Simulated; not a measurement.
# C2B4Li4, PBEsol: a self-consistent calculation at fixed positions

Program: an electronic-structure code (development build), plane waves with its own PAW datasets. The cell is strained, with displaced atoms. It was generated, and needn't be a real material.

## Input

Lengths are in Å, energies in eV and positions fractional. Keys for the starting density, mixing and convergence are left out.

```yaml
crystal:
  lattice:
    - [4.128891, 0.033351, 0.004219]
    - [0.033351, 4.122693, 0.00306]
    - [0.007243, 0.005253, 7.158094]
  atoms:
    - { symbol: C, position: [0.993518, 0.527244, 0.212079] }
    - { symbol: C, position: [0.505779, 0.019955, 0.782925] }
    - { symbol: B, position: [0.251992, 0.503992, 0.056899] }
    - { symbol: B, position: [0.509331, 0.766287, 0.950058] }
    - { symbol: B, position: [0.777899, 0.51434, 0.066518] }
    - { symbol: B, position: [0.503636, 0.228488, 0.968749] }
    - { symbol: Li, position: [0.01125, 0.995683, 0.499977] }
    - { symbol: Li, position: [0.496324, 0.502459, 0.502998] }
    - { symbol: Li, position: [0.50194, 0.004764, 0.218378] }
    - { symbol: Li, position: [0.000703, 0.496591, 0.786029] }
kpoints:
  mp_grid: { grid: [4, 5, 3], shift: [0.0, 0.5, 0.0] }
magnetization:
  spin_polarized: false
scf:
  occupations: { method: cold, width: 0.0133 }
  lower_state_search: "off"
hamiltonian:
  pseudopotentials: { kind: paw }
  xc: pbesol
basis:
  ecutwfc: 420
```

## Result

- Free energy: -1910.9957 eV per cell, -191.0996 eV per atom (its zero depends on the PAW datasets)
- Energy extrapolated to zero smearing: -1910.9956 eV per cell
- Valence electrons: 32
- k-points at the start of the run: 31
- Spin: not polarised

Electrons near each atom are the smooth valence density's integral over a sphere (radii in Å: C 1.06, B 1.15, Li 1.40). The spheres may overlap, only waves up to 11 Å⁻¹ are summed, and the values aren't ionic charges.

| Atom | Electrons |
|---|---|
| C 1 | 4.05 |
| C 2 | 3.75 |
| B 3 | 3.53 |
| B 4 | 3.41 |
| B 5 | 3.74 |
| B 6 | 3.43 |
| Li 7 | 2.45 |
| Li 8 | 2.40 |
| Li 9 | 2.96 |
| Li 10 | 2.78 |

Long-wave Fourier components of the smooth valence density, as its integral over the cell times exp(-iG·r), in electrons:

| h k l | d, Å | Re | Im |
|---|---|---|---|
| 0 0 1 | 7.158 | 7.52 | -0.59 |
| 1 0 0 | 4.128 | -3.61 | 0.18 |
| 0 1 0 | 4.122 | -3.45 | 0.34 |
| 1 0 1 | 3.579 | -2.88 | -2.30 |
| 0 0 2 | 3.579 | 0.79 | -0.97 |
| 0 1 1 | 3.575 | -2.30 | 2.93 |
| 1 0 -1 | 3.573 | -3.09 | 2.84 |
| 0 1 -1 | 3.570 | -3.66 | -2.78 |
| 1 1 0 | 2.941 | -5.33 | 0.72 |
| 1 -1 0 | 2.894 | -4.89 | -0.78 |
| 1 1 1 | 2.723 | -5.49 | 0.44 |
| 1 1 -1 | 2.718 | -5.72 | 0.15 |
| 1 0 2 | 2.707 | -1.72 | -1.63 |
| 0 1 2 | 2.704 | -1.41 | 1.87 |

This state isn't known to be the ground state.
